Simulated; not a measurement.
# SH2, a composed functional: a self-consistent calculation at fixed positions

Program: an electronic-structure code (development build), plane waves with its own PAW datasets. The system is an isolated atom, molecule or cluster in a periodic box.

## Input

Lengths are in Å, energies in eV and positions fractional. Keys for the starting density, mixing and convergence are left out.

```yaml
crystal:
  lattice:
    - [9.010713, 0.0, 0.0]
    - [0.0, 7.772853, 0.0]
    - [0.0, 0.0, 8.228881]
  atoms:
    - { symbol: S, position: [0.460436369, 0.460782044, 0.435246466] }
    - { symbol: H, position: [0.602518559, 0.510169577, 0.468626148] }
    - { symbol: H, position: [0.397481441, 0.539217956, 0.564753534] }
kpoints:
  mp_grid: { grid: [1, 1, 1], shift: [0.0, 0.0, 0.0] }
magnetization:
  spin_polarized: false
scf:
  occupations: { method: cold, width: 0.0477 }
  lower_state_search: "off"
hamiltonian:
  pseudopotentials: { kind: paw }
  xc: { exchange: { slater: 0.16, rpw86: 0.84 }, correlation: lda }
basis:
  ecutwfc: 420
```

## Result

- Free energy: -956.5309 eV per cell, -318.8436 eV per atom (its zero depends on the PAW datasets)
- Energy extrapolated to zero smearing: -956.5309 eV per cell
- Valence electrons: 8
- k-points at the start of the run: 1
- Spin: not polarised

Electrons near each atom are the smooth valence density's integral over a sphere (radii in Å: S 1.32, H 0.66). The spheres may overlap, only waves up to 11 Å⁻¹ are summed, and the values aren't ionic charges.

| Atom | Electrons |
|---|---|
| S 1 | 5.58 |
| H 2 | 0.75 |
| H 3 | 0.76 |

Long-wave Fourier components of the smooth valence density, as its integral over the cell times exp(-iG·r), in electrons:

| h k l | d, Å | Re | Im |
|---|---|---|---|
| 1 0 0 | 9.011 | -6.87 | -1.39 |
| 0 0 1 | 8.229 | -6.67 | -2.01 |
| 0 1 0 | 7.773 | -6.87 | -1.05 |
| 1 0 1 | 6.076 | 5.48 | 2.88 |
| 1 0 -1 | 6.076 | 5.97 | -0.69 |
| 1 1 0 | 5.886 | 5.70 | 2.12 |
| 1 -1 0 | 5.886 | 6.10 | 0.20 |
| 0 1 1 | 5.651 | 5.30 | 2.57 |
| 0 1 -1 | 5.651 | 6.18 | -0.83 |
| 1 1 1 | 4.787 | -4.20 | -3.08 |
| 1 1 -1 | 4.787 | -5.34 | -0.33 |
| 1 -1 1 | 4.787 | -5.29 | -1.76 |
| 1 -1 -1 | 4.787 | -4.88 | 1.55 |
| 2 0 0 | 4.505 | 4.25 | 2.05 |

This state isn't known to be the ground state.
